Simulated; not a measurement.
# AgBiSe2, PBE: a self-consistent calculation at fixed positions

Program: an electronic-structure code (development build), plane waves with its own PAW datasets. The cell is strained, with displaced atoms. It was generated, and needn't be a real material.

## Input

Lengths are in Å, energies in eV and positions fractional. Keys for the starting density, mixing and convergence are left out.

```yaml
crystal:
  lattice:
    - [1.282629, -3.942715, -0.023051]
    - [-0.013246, 2.136743, -3.506668]
    - [5.706862, 3.848513, -0.008623]
  atoms:
    - { symbol: Ag, position: [0.987745, 0.973488, 0.000291] }
    - { symbol: Bi, position: [0.513343, 0.513265, 0.497084] }
    - { symbol: Se, position: [0.269952, 0.750827, 0.785847] }
    - { symbol: Se, position: [0.738458, 0.267348, 0.232414] }
kpoints:
  mp_grid: { grid: [5, 5, 3], shift: [0.0, 0.0, 0.5] }
magnetization:
  spin_polarized: false
scf:
  occupations: { method: cold, width: 0.0543 }
  lower_state_search: "off"
hamiltonian:
  pseudopotentials: { kind: paw }
  xc: pbe
basis:
  ecutwfc: 420
```

## Result

- Free energy: -30926.1129 eV per cell, -7731.5282 eV per atom (its zero depends on the PAW datasets)
- Energy extrapolated to zero smearing: -30926.1129 eV per cell
- Valence electrons: 66
- k-points at the start of the run: 38
- Spin: not polarised

Electrons near each atom are the smooth valence density's integral over a sphere (radii in Å: Ag 1.40, Bi 1.40, Se 1.40). The spheres may overlap, only waves up to 11 Å⁻¹ are summed, and the values aren't ionic charges.

| Atom | Electrons |
|---|---|
| Ag 1 | 17.99 |
| Bi 2 | 12.64 |
| Se 3 | 14.98 |
| Se 4 | 14.99 |

Long-wave Fourier components of the smooth valence density, as the integral over the cell of the density times exp(-iG·r), in electrons:

| h k l | d, Å | Re | Im |
|---|---|---|---|
| 0 0 1 | 6.504 | 9.42 | -0.52 |
| 1 0 0 | 3.566 | 2.51 | 1.90 |
| 0 1 0 | 3.516 | 3.49 | 3.14 |
| 1 -1 -1 | 3.492 | 4.44 | -1.10 |
| 1 -1 0 | 3.367 | -0.73 | -1.94 |
| 0 1 1 | 3.363 | -0.85 | 4.32 |
| 1 0 -1 | 3.361 | -0.97 | -0.54 |
| 0 0 2 | 3.252 | 0.33 | 2.75 |
| 1 0 1 | 2.935 | 40.7 | -1.30 |
| 0 1 -1 | 2.879 | 40.2 | 1.31 |
| 1 -1 -2 | 2.851 | 40.0 | 1.67 |
| 1 -1 1 | 2.656 | -1.60 | -1.01 |
| 0 1 2 | 2.642 | -0.93 | 3.13 |
| 1 0 -2 | 2.620 | 0.08 | 1.32 |

This state isn't known to be the ground state.
